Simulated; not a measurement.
# DyBi2, PBE: a self-consistent calculation at fixed positions

Program: an electronic-structure code (development build), plane waves with its own PAW datasets. The cell is a known structure type with other elements put in, at an estimated volume. It was generated, and needn't be a real material.

## Input

Lengths are in Å, energies in eV and positions fractional. Keys for the starting density, mixing and convergence are left out.

```yaml
crystal:
  lattice:
    - [0.0, 4.772156, 0.0]
    - [4.772156, 0.0, 0.0]
    - [2.386078, 2.386078, -5.833492]
  atoms:
    - { symbol: Dy, position: [0.0, 0.0, 0.0] }
    - { symbol: Bi, position: [0.75, 0.25, 0.5] }
    - { symbol: Bi, position: [0.25, 0.75, 0.5] }
kpoints:
  mp_grid: { grid: [4, 4, 3], shift: [0.5, 0.5, 0.0] }
magnetization:
  spin_polarized: false
scf:
  occupations: { method: fermi_dirac }
  lower_state_search: "off"
hamiltonian:
  pseudopotentials: { kind: paw }
  xc: pbe
basis:
  ecutwfc: 420
```

## Result

- Free energy: -35395.7888 eV per cell, -11798.5963 eV per atom (its zero depends on the PAW datasets)
- Energy extrapolated to zero smearing: -35395.3608 eV per cell
- Valence electrons: 50
- k-points at the start of the run: 16
- Spin: not polarised

Electrons near each atom are the smooth valence density's integral over a sphere (radii in Å: Dy 1.40, Bi 1.40). The spheres may overlap, only waves up to 11 Å⁻¹ are summed, and the values aren't ionic charges.

| Atom | Electrons |
|---|---|
| Dy 1 | 17.73 |
| Bi 2 | 12.77 |
| Bi 3 | 12.77 |

Long-wave Fourier components of the smooth valence density, as its integral over the cell times exp(-iG·r), in electrons:

| h k l | d, Å | Re | Im |
|---|---|---|---|
| 0 0 1 | 5.833 | -7.71 | 0.00 |
| 0 1 0 | 4.417 | 15.6 | 0.00 |
| 0 1 1 | 4.417 | 15.6 | 0.00 |
| 1 0 0 | 4.417 | 15.6 | 0.00 |
| 1 0 1 | 4.417 | 15.6 | 0.00 |
| 1 1 1 | 3.374 | -4.08 | 0.00 |
| 1 -1 0 | 3.374 | -4.08 | 0.00 |
| 0 1 2 | 3.015 | 12.7 | 0.00 |
| 0 1 -1 | 3.015 | 12.7 | 0.00 |
| 1 0 2 | 3.015 | 12.7 | 0.00 |
| 1 0 -1 | 3.015 | 12.7 | 0.00 |
| 1 1 0 | 2.921 | 27.8 | 0.00 |
| 1 1 2 | 2.921 | 27.8 | 0.00 |
| 1 -1 1 | 2.921 | 27.8 | 0.00 |

This state isn't known to be the ground state.
